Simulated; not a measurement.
# Sc2Si2Sm2, PBE: a self-consistent calculation at fixed positions

Program: an electronic-structure code (development build), plane waves with its own PAW datasets. The cell is strained, with displaced atoms. It was generated, and needn't be a real material.

## Input

Lengths are in Å, energies in eV and positions fractional. Keys for the starting density, mixing and convergence are left out.

```yaml
crystal:
  lattice:
    - [-0.022409, 4.295918, -0.019176]
    - [4.27312, -0.022409, 0.019724]
    - [2.089291, 2.171817, -7.858928]
  atoms:
    - { symbol: Sc, position: [0.42536, 0.039787, 0.977679] }
    - { symbol: Sc, position: [0.036271, 0.504492, 0.992512] }
    - { symbol: Si, position: [0.140479, 0.122628, 0.767913] }
    - { symbol: Si, position: [0.870248, 0.951449, 0.214965] }
    - { symbol: Sm, position: [0.33131, 0.355077, 0.324855] }
    - { symbol: Sm, position: [0.716772, 0.69651, 0.627235] }
kpoints:
  mp_grid: { grid: [4, 4, 3], shift: [0.5, 0.0, 0.5] }
magnetization:
  spin_polarized: false
scf:
  occupations: { method: fermi_dirac }
  lower_state_search: "off"
hamiltonian:
  pseudopotentials: { kind: paw }
  xc: pbe
basis:
  ecutwfc: 420
```

## Result

- Free energy: -22025.4774 eV per cell, -3670.9129 eV per atom (its zero depends on the PAW datasets)
- Energy extrapolated to zero smearing: -22024.6190 eV per cell
- Valence electrons: 62
- k-points at the start of the run: 24
- Spin: not polarised

Electrons near each atom are the smooth valence density's integral over a sphere (radii in Å: Sc 1.40, Si 1.40, Sm 1.40). The spheres may overlap, only waves up to 11 Å⁻¹ are summed, and the values aren't ionic charges.

| Atom | Electrons |
|---|---|
| Sc 1 | 9.85 |
| Sc 2 | 9.74 |
| Si 3 | 3.42 |
| Si 4 | 3.38 |
| Sm 5 | 13.68 |
| Sm 6 | 13.64 |

Long-wave Fourier components of the smooth valence density, as its integral over the cell times exp(-iG·r), in electrons:

| h k l | d, Å | Re | Im |
|---|---|---|---|
| 0 0 1 | 7.859 | 4.53 | -0.58 |
| 1 0 1 | 4.153 | -7.46 | -6.01 |
| 1 0 0 | 4.134 | -4.34 | -4.37 |
| 0 1 0 | 4.133 | -7.13 | -0.94 |
| 0 1 1 | 4.114 | -7.08 | -1.43 |
| 0 0 2 | 3.929 | 4.53 | 0.39 |
| 1 0 2 | 3.336 | 19.5 | -2.89 |
| 0 1 -1 | 3.326 | 16.4 | -7.63 |
| 1 0 -1 | 3.308 | 15.7 | -9.38 |
| 0 1 2 | 3.296 | 16.5 | 2.60 |
| 1 -1 0 | 3.045 | 8.53 | -2.33 |
| 1 1 1 | 3.014 | 7.18 | -4.28 |
| 1 -1 1 | 2.852 | -16.5 | -4.69 |
| 1 -1 -1 | 2.827 | -22.2 | -0.37 |

This state isn't known to be the ground state.
